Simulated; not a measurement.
# Zr6Al2, PBEsol: a self-consistent calculation at fixed positions

Program: an electronic-structure code (development build), plane waves with its own PAW datasets. The cell is a crystal's, with a point defect. It was generated, and needn't be a real material.

## Input

Lengths are in Å, energies in eV and positions fractional. Keys for the starting density, mixing and convergence are left out.

```yaml
crystal:
  lattice:
    - [8.170967, 0.006075, -0.002453]
    - [-4.080222, 7.059495, 0.01263]
    - [-0.001041, 0.005586, 3.472309]
  atoms:
    - { symbol: Zr, position: [0.220596, 0.959148, 0.495299] }
    - { symbol: Zr, position: [0.759583, 0.809144, 0.459867] }
    - { symbol: Zr, position: [0.997938, 0.199278, 0.502403] }
    - { symbol: Al, position: [0.350661, 0.682699, 0.571817] }
    - { symbol: Al, position: [0.667718, 0.321978, 0.578729] }
    - { symbol: Zr, position: [0.585517, 0.00063, 0.970784] }
    - { symbol: Zr, position: [0.351692, 0.386032, 0.037596] }
    - { symbol: Zr, position: [0.021524, 0.629858, 0.975906] }
kpoints:
  mp_grid: { grid: [3, 3, 5], shift: [0.5, 0.5, 0.5] }
magnetization:
  spin_polarized: false
scf:
  occupations: { method: cold, width: 0.0776 }
  lower_state_search: "off"
hamiltonian:
  pseudopotentials: { kind: paw }
  xc: pbesol
basis:
  ecutwfc: 420
```

## Result

- Free energy: -25818.9214 eV per cell, -3227.3652 eV per atom (its zero depends on the PAW datasets)
- Energy extrapolated to zero smearing: -25818.9195 eV per cell
- Valence electrons: 78
- k-points at the start of the run: 23
- Spin: not polarised

Electrons near each atom are the smooth valence density's integral over a sphere (radii in Å: Zr 1.40, Al 1.40). The spheres may overlap, only waves up to 11 Å⁻¹ are summed, and the values aren't ionic charges.

| Atom | Electrons |
|---|---|
| Zr 1 | 9.99 |
| Zr 2 | 9.95 |
| Zr 3 | 9.98 |
| Al 4 | 2.16 |
| Al 5 | 1.90 |
| Zr 6 | 10.02 |
| Zr 7 | 9.87 |
| Zr 8 | 9.93 |

Long-wave Fourier components of the smooth valence density, as its integral over the cell times exp(-iG·r), in electrons:

| h k l | d, Å | Re | Im |
|---|---|---|---|
| 1 0 0 | 7.077 | 5.62 | -4.02 |
| 1 -1 0 | 7.068 | 2.95 | 3.83 |
| 0 1 0 | 7.062 | 10.6 | 3.21 |
| 2 -1 0 | 4.085 | -11.3 | -4.25 |
| 1 1 0 | 4.082 | -10.7 | 6.93 |
| 1 -2 0 | 4.077 | -14.7 | 6.70 |
| 2 0 0 | 3.539 | 0.82 | -2.91 |
| 2 -2 0 | 3.534 | 3.37 | 12.9 |
| 0 2 0 | 3.531 | 1.67 | 3.99 |
| 0 0 1 | 3.472 | -1.82 | -0.21 |
| 0 1 1 | 3.120 | -12.2 | -0.26 |
| 1 -1 -1 | 3.119 | -11.1 | 3.78 |
| 1 0 1 | 3.119 | -10.0 | -2.08 |
| 1 0 -1 | 3.116 | -9.43 | -2.92 |

This state isn't known to be the ground state.
